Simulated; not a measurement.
# O2NCH2F, r2SCAN: a self-consistent calculation at fixed positions

Program: an electronic-structure code (development build), plane waves with its own PAW datasets. The system is an isolated atom, molecule or cluster in a periodic box.

## Input

Lengths are in Å, energies in eV and positions fractional. Keys for the starting density, mixing and convergence are left out.

```yaml
crystal:
  lattice:
    - [10.519366, 0.0, 0.0]
    - [0.0, 11.766799, 0.0]
    - [0.0, 0.0, 10.864073]
  atoms:
    - { symbol: O, position: [0.579197155, 0.351405291, 0.609521325], spin: 1.0 }
    - { symbol: O, position: [0.579659817, 0.395176062, 0.498599821] }
    - { symbol: "N", position: [0.472723388, 0.461737435, 0.491999945] }
    - { symbol: C, position: [0.517488239, 0.577253833, 0.468087157], spin: 1.0 }
    - { symbol: H, position: [0.428951068, 0.44014081, 0.407905424] }
    - { symbol: F, position: [0.420340183, 0.648594709, 0.450639816] }
    - { symbol: H, position: [0.579395183, 0.581478579, 0.390478675] }
kpoints:
  mp_grid: { grid: [1, 1, 1], shift: [0.0, 0.0, 0.0] }
magnetization:
  spin_polarized: true
scf:
  occupations: { method: gaussian, width: 0.0118 }
hamiltonian:
  pseudopotentials: { kind: paw }
  xc: r2scan
basis:
  ecutwfc: 500
```

## Result

- Free energy: -2605.7653 eV per cell, -372.2522 eV per atom (its zero depends on the PAW datasets)
- Energy extrapolated to zero smearing: -2605.7653 eV per cell
- Valence electrons: 30
- k-points at the start of the run: 1
- Spin: collinear
- Total spin moment of the cell: about 2.0 μB

Electrons near each atom are the smooth valence density's integral over a sphere (radii in Å: O 0.95, N 1.02, C 1.06, H 0.66, F 0.96). The spheres may overlap, only waves up to 11 Å⁻¹ are summed, and the values aren't ionic charges. The spin moments are the program's own, from other spheres that don't overlap.

| Atom | Electrons | Spin moment, μB |
|---|---|---|
| O 1 | 5.70 | 0.43 |
| O 2 | 6.04 | 0.19 |
| N 3 | 5.58 | 0.01 |
| C 4 | 4.76 | 0.18 |
| H 5 | 0.90 | 0.02 |
| F 6 | 6.86 | 0.07 |
| H 7 | 0.92 | 0.02 |

Long-wave Fourier components of the smooth valence density, as its integral over the cell times exp(-iG·r), in electrons:

| h k l | d, Å | Re | Im |
|---|---|---|---|
| 0 1 0 | 11.767 | -22.0 | -2.05 |
| 0 0 1 | 10.864 | -27.0 | -0.31 |
| 1 0 0 | 10.519 | -26.4 | 1.94 |
| 0 1 1 | 7.982 | 25.0 | 2.02 |
| 0 1 -1 | 7.982 | 14.9 | 0.49 |
| 1 1 0 | 7.842 | 25.3 | 0.22 |
| 1 -1 0 | 7.842 | 13.7 | -3.09 |
| 1 0 1 | 7.557 | 21.2 | -0.95 |
| 1 0 -1 | 7.557 | 26.4 | -1.73 |
| 1 1 1 | 6.359 | -25.7 | 0.12 |
| 1 1 -1 | 6.359 | -20.0 | 0.06 |
| 1 -1 1 | 6.359 | -6.88 | 0.53 |
| 1 -1 -1 | 6.359 | -18.4 | 3.60 |
| 0 2 0 | 5.883 | 4.65 | 3.41 |

This state isn't known to be the ground state.
